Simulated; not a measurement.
# I4Nb4Se4, LDA: a self-consistent calculation at fixed positions

Program: an electronic-structure code (development build), plane waves with its own PAW datasets. The cell is strained, with displaced atoms. It was generated, and needn't be a real material.

## Input

Lengths are in Å, energies in eV and positions fractional. Keys for the starting density, mixing and convergence are left out.

```yaml
crystal:
  lattice:
    - [0.007383, 5.436606, 5.272236]
    - [5.413686, -0.083361, 5.362979]
    - [5.348891, 5.462554, -0.018566]
  atoms:
    - { symbol: I, position: [0.122855, 0.093955, 0.163624] }
    - { symbol: I, position: [0.629204, 0.156558, 0.114377] }
    - { symbol: I, position: [0.138754, 0.143684, 0.597402] }
    - { symbol: I, position: [0.096005, 0.621579, 0.157092] }
    - { symbol: Nb, position: [0.367884, 0.375776, 0.41837] }
    - { symbol: Nb, position: [0.800245, 0.388615, 0.447774] }
    - { symbol: Nb, position: [0.417833, 0.426828, 0.760875] }
    - { symbol: Nb, position: [0.444634, 0.780002, 0.401148] }
    - { symbol: Se, position: [0.63449, 0.628412, 0.603798] }
    - { symbol: Se, position: [0.101055, 0.686256, 0.613686] }
    - { symbol: Se, position: [0.654172, 0.649373, 0.100199] }
    - { symbol: Se, position: [0.621249, 0.082482, 0.641687] }
kpoints:
  mp_grid: { grid: [3, 3, 3], shift: [0.0, 0.5, 0.0] }
magnetization:
  spin_polarized: false
scf:
  occupations: { method: gaussian, width: 0.0217 }
  lower_state_search: "off"
hamiltonian:
  pseudopotentials: { kind: paw }
  xc: lda
basis:
  ecutwfc: 420
```

## Result

- Free energy: -68731.0677 eV per cell, -5727.5890 eV per atom (its zero depends on the PAW datasets)
- Energy extrapolated to zero smearing: -68731.0671 eV per cell
- Valence electrons: 184
- k-points at the start of the run: 14
- Spin: not polarised

Electrons near each atom are the smooth valence density's integral over a sphere (radii in Å: I 1.40, Nb 1.40, Se 1.40). The spheres may overlap, only waves up to 11 Å⁻¹ are summed, and the values aren't ionic charges.

| Atom | Electrons |
|---|---|
| I 1 | 15.08 |
| I 2 | 15.12 |
| I 3 | 15.29 |
| I 4 | 15.14 |
| Nb 5 | 11.33 |
| Nb 6 | 11.76 |
| Nb 7 | 11.63 |
| Nb 8 | 11.81 |
| Se 9 | 16.09 |
| Se 10 | 15.08 |
| Se 11 | 15.03 |
| Se 12 | 15.03 |

Long-wave Fourier components of the smooth valence density, as its integral over the cell times exp(-iG·r), in electrons:

| h k l | d, Å | Re | Im |
|---|---|---|---|
| 0 1 0 | 6.324 | -16.6 | -2.53 |
| 0 0 1 | 6.223 | -33.0 | -9.61 |
| 1 1 1 | 6.197 | -17.6 | 14.6 |
| 1 0 0 | 6.183 | -18.2 | -1.88 |
| 1 0 1 | 5.490 | 4.87 | -1.25 |
| 0 1 1 | 5.377 | 10.8 | 0.20 |
| 1 1 0 | 5.326 | 4.83 | -1.12 |
| 0 1 -1 | 3.862 | 5.20 | 1.52 |
| 1 -1 0 | 3.862 | 7.74 | -6.35 |
| 1 1 2 | 3.822 | 3.21 | -12.1 |
| 1 2 1 | 3.809 | -0.56 | -30.5 |
| 2 1 1 | 3.785 | -1.21 | -4.95 |
| 1 0 -1 | 3.759 | 6.27 | 14.7 |
| 1 -1 1 | 3.328 | -0.32 | 3.57 |

This state isn't known to be the ground state.
